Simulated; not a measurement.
# Pd4As4S4, PBEsol with spin-orbit coupling: a self-consistent calculation at fixed positions

Program: an electronic-structure code (development build), plane waves with its own PAW datasets. The cell is strained, with displaced atoms. It was generated, and needn't be a real material.

## Input

Lengths are in Å, energies in eV and positions fractional. Keys for the starting density, mixing and convergence are left out.

```yaml
crystal:
  lattice:
    - [5.992675, -0.000772, -0.123198]
    - [-0.000772, 6.172212, 0.033323]
    - [-0.123198, 0.033323, 6.025643]
  atoms:
    - { symbol: Pd, position: [0.011373, 0.98837, 0.948868] }
    - { symbol: Pd, position: [0.46802, 3.7e-05, 0.497391] }
    - { symbol: Pd, position: [0.503692, 0.509298, 0.999715] }
    - { symbol: Pd, position: [0.005415, 0.431382, 0.523221] }
    - { symbol: As, position: [0.639532, 0.627235, 0.663566] }
    - { symbol: As, position: [0.948982, 0.419697, 0.144366] }
    - { symbol: As, position: [0.105557, 0.846813, 0.375286] }
    - { symbol: As, position: [0.353676, 0.102669, 0.888614] }
    - { symbol: S, position: [0.433658, 0.395248, 0.35902] }
    - { symbol: S, position: [0.03967, 0.574038, 0.91379] }
    - { symbol: S, position: [0.925286, 0.149285, 0.621569] }
    - { symbol: S, position: [0.621932, 0.898996, 0.051662] }
kpoints:
  mp_grid: { grid: [3, 3, 3], shift: [0.5, 0.0, 0.0] }
magnetization:
  noncollinear: true
  spin_orbit: true
scf:
  occupations: { method: fermi_dirac, width: 0.0808 }
hamiltonian:
  pseudopotentials: { kind: paw_fr }
  xc: pbesol
basis:
  ecutwfc: 420
```

## Result

- Free energy: -50423.9502 eV per cell, -4201.9958 eV per atom (its zero depends on the PAW datasets)
- Energy extrapolated to zero smearing: -50423.8956 eV per cell
- Valence electrons: 156
- k-points at the start of the run: 14
- Spin: spinor wavefunctions, with every site's spin moment under 0.01 μB

Electrons near each atom are the smooth valence density's integral over a sphere (radii in Å: Pd 1.40, As 1.40, S 1.32). The spheres may overlap, only waves up to 11 Å⁻¹ are summed, and the values aren't ionic charges.

| Atom | Electrons |
|---|---|
| Pd 1 | 17.61 |
| Pd 2 | 17.19 |
| Pd 3 | 17.41 |
| Pd 4 | 17.96 |
| As 5 | 13.96 |
| As 6 | 14.88 |
| As 7 | 13.83 |
| As 8 | 14.29 |
| S 9 | 5.25 |
| S 10 | 6.12 |
| S 11 | 6.08 |
| S 12 | 5.33 |

Long-wave Fourier components of the smooth valence density, as its integral over the cell times exp(-iG·r), in electrons:

| h k l | d, Å | Re | Im |
|---|---|---|---|
| 0 1 0 | 6.172 | -2.62 | -0.45 |
| 0 0 1 | 6.022 | 3.54 | 7.74 |
| 1 0 0 | 5.989 | 7.76 | -6.44 |
| 1 0 -1 | 4.336 | 2.93 | 11.7 |
| 0 1 1 | 4.334 | -1.31 | 0.88 |
| 1 1 0 | 4.298 | -9.52 | -25.3 |
| 1 -1 0 | 4.298 | 1.05 | -14.7 |
| 0 1 -1 | 4.287 | -2.02 | -11.2 |
| 1 0 1 | 4.162 | -6.40 | -12.3 |
| 1 -1 -1 | 3.561 | 32.0 | -20.2 |
| 1 1 -1 | 3.535 | 12.0 | 10.3 |
| 1 1 1 | 3.463 | 31.9 | -2.09 |
| 1 -1 1 | 3.438 | 31.3 | 14.3 |
| 0 2 0 | 3.086 | 49.8 | 8.09 |

This state isn't known to be the ground state.
